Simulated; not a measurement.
# InMg2, PBE: a self-consistent calculation at fixed positions

Program: an electronic-structure code (development build), plane waves with its own PAW datasets. The cell is a known structure type with other elements put in, at an estimated volume. It was generated, and needn't be a real material.

## Input

Lengths are in Å, energies in eV and positions fractional. Keys for the starting density, mixing and convergence are left out.

```yaml
crystal:
  lattice:
    - [0.0, 3.420525, 3.420525]
    - [3.420525, 0.0, 3.420525]
    - [3.420525, 3.420525, 0.0]
  atoms:
    - { symbol: In, position: [0.0, 0.0, 0.0] }
    - { symbol: Mg, position: [0.25, 0.25, 0.25] }
    - { symbol: Mg, position: [0.75, 0.75, 0.75] }
kpoints:
  mp_grid: { grid: [5, 5, 5], shift: [0.0, 0.0, 0.0] }
magnetization:
  spin_polarized: false
scf:
  occupations: { method: fermi_dirac, width: 0.0756 }
  lower_state_search: "off"
hamiltonian:
  pseudopotentials: { kind: paw }
  xc: pbe
basis:
  ecutwfc: 420
```

## Result

- Free energy: -9445.5022 eV per cell, -3148.5007 eV per atom (its zero depends on the PAW datasets)
- Energy extrapolated to zero smearing: -9445.4882 eV per cell
- Valence electrons: 33
- k-points at the start of the run: 10
- Spin: not polarised

Electrons near each atom are the smooth valence density's integral over a sphere (radii in Å: In 1.40, Mg 1.40). The spheres may overlap, only waves up to 11 Å⁻¹ are summed, and the values aren't ionic charges.

| Atom | Electrons |
|---|---|
| In 1 | 11.56 |
| Mg 2 | 8.83 |
| Mg 3 | 8.83 |

Long-wave Fourier components of the smooth valence density, as the integral over the cell of the density times exp(-iG·r), in electrons:

| h k l | d, Å | Re | Im |
|---|---|---|---|
| 0 1 0 | 3.950 | 9.28 | 0.00 |
| 1 0 0 | 3.950 | 9.28 | 0.00 |
| 1 1 1 | 3.950 | 9.28 | 0.00 |
| 0 0 1 | 3.950 | 9.28 | 0.00 |
| 0 1 1 | 3.421 | -6.47 | 0.00 |
| 1 0 1 | 3.421 | -6.47 | 0.00 |
| 1 1 0 | 3.421 | -6.47 | 0.00 |
| 1 1 2 | 2.419 | 18.8 | 0.00 |
| 1 2 1 | 2.419 | 18.8 | 0.00 |
| 1 -1 0 | 2.419 | 18.8 | 0.00 |
| 2 1 1 | 2.419 | 18.8 | 0.00 |
| 0 1 -1 | 2.419 | 18.8 | 0.00 |
| 1 0 -1 | 2.419 | 18.8 | 0.00 |
| 2 2 1 | 2.063 | 4.86 | 0.00 |

This state isn't known to be the ground state.
